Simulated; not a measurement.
# Ba2Zn2P2F2, PBE: a self-consistent calculation at fixed positions

Program: an electronic-structure code (development build), plane waves with its own PAW datasets. The cell is strained, with displaced atoms. It was generated, and needn't be a real material.

## Input

Lengths are in Å, energies in eV and positions fractional. Keys for the starting density, mixing and convergence are left out.

```yaml
crystal:
  lattice:
    - [4.382195, 0.028157, -0.123566]
    - [0.028157, 4.219511, -0.089901]
    - [-0.281165, -0.204563, 9.718097]
  atoms:
    - { symbol: Ba, position: [0.233094, 0.246934, 0.331682] }
    - { symbol: Ba, position: [0.754635, 0.744756, 0.670946] }
    - { symbol: Zn, position: [0.241535, 0.751788, 0.999654] }
    - { symbol: Zn, position: [0.744613, 0.252112, 0.998305] }
    - { symbol: P, position: [0.752472, 0.747538, 0.1507] }
    - { symbol: P, position: [0.259499, 0.252463, 0.851519] }
    - { symbol: F, position: [0.2541, 0.750059, 0.493973] }
    - { symbol: F, position: [0.755145, 0.242444, 0.501319] }
kpoints:
  mp_grid: { grid: [4, 4, 2], shift: [0.5, 0.5, 0.0] }
magnetization:
  spin_polarized: false
scf:
  occupations: { method: gaussian, width: 0.2504 }
  lower_state_search: "off"
hamiltonian:
  pseudopotentials: { kind: paw }
  xc: pbe
basis:
  ecutwfc: 420
```

## Result

- Free energy: -21674.6774 eV per cell, -2709.3347 eV per atom (its zero depends on the PAW datasets)
- Energy extrapolated to zero smearing: -21674.6774 eV per cell
- Valence electrons: 68
- k-points at the start of the run: 16
- Spin: not polarised

Electrons near each atom are the smooth valence density's integral over a sphere (radii in Å: Ba 1.40, Zn 1.40, P 1.39, F 0.96). The spheres may overlap, only waves up to 11 Å⁻¹ are summed, and the values aren't ionic charges.

| Atom | Electrons |
|---|---|
| Ba 1 | 7.35 |
| Ba 2 | 7.34 |
| Zn 3 | 11.16 |
| Zn 4 | 11.18 |
| P 5 | 4.42 |
| P 6 | 4.45 |
| F 7 | 6.69 |
| F 8 | 6.69 |

Long-wave Fourier components of the smooth valence density, as its integral over the cell times exp(-iG·r), in electrons:

| h k l | d, Å | Re | Im |
|---|---|---|---|
| 0 0 1 | 9.700 | 6.14 | -0.04 |
| 0 0 2 | 4.850 | 24.6 | 0.79 |
| 1 0 0 | 4.377 | 0.90 | 0.03 |
| 0 1 0 | 4.216 | 0.14 | 0.00 |
| 1 0 -1 | 4.077 | 4.45 | 0.58 |
| 0 1 -1 | 3.927 | 3.52 | 0.28 |
| 1 0 1 | 3.907 | -4.81 | -0.47 |
| 0 1 1 | 3.809 | -4.07 | -0.18 |
| 1 0 -2 | 3.345 | -11.7 | -0.24 |
| 0 1 -2 | 3.250 | -10.0 | -0.33 |
| 0 0 3 | 3.233 | 9.78 | -0.29 |
| 1 0 2 | 3.161 | 10.5 | -0.06 |
| 0 1 2 | 3.118 | 9.82 | 0.00 |
| 1 1 0 | 3.054 | 17.3 | 0.16 |

This state isn't known to be the ground state.
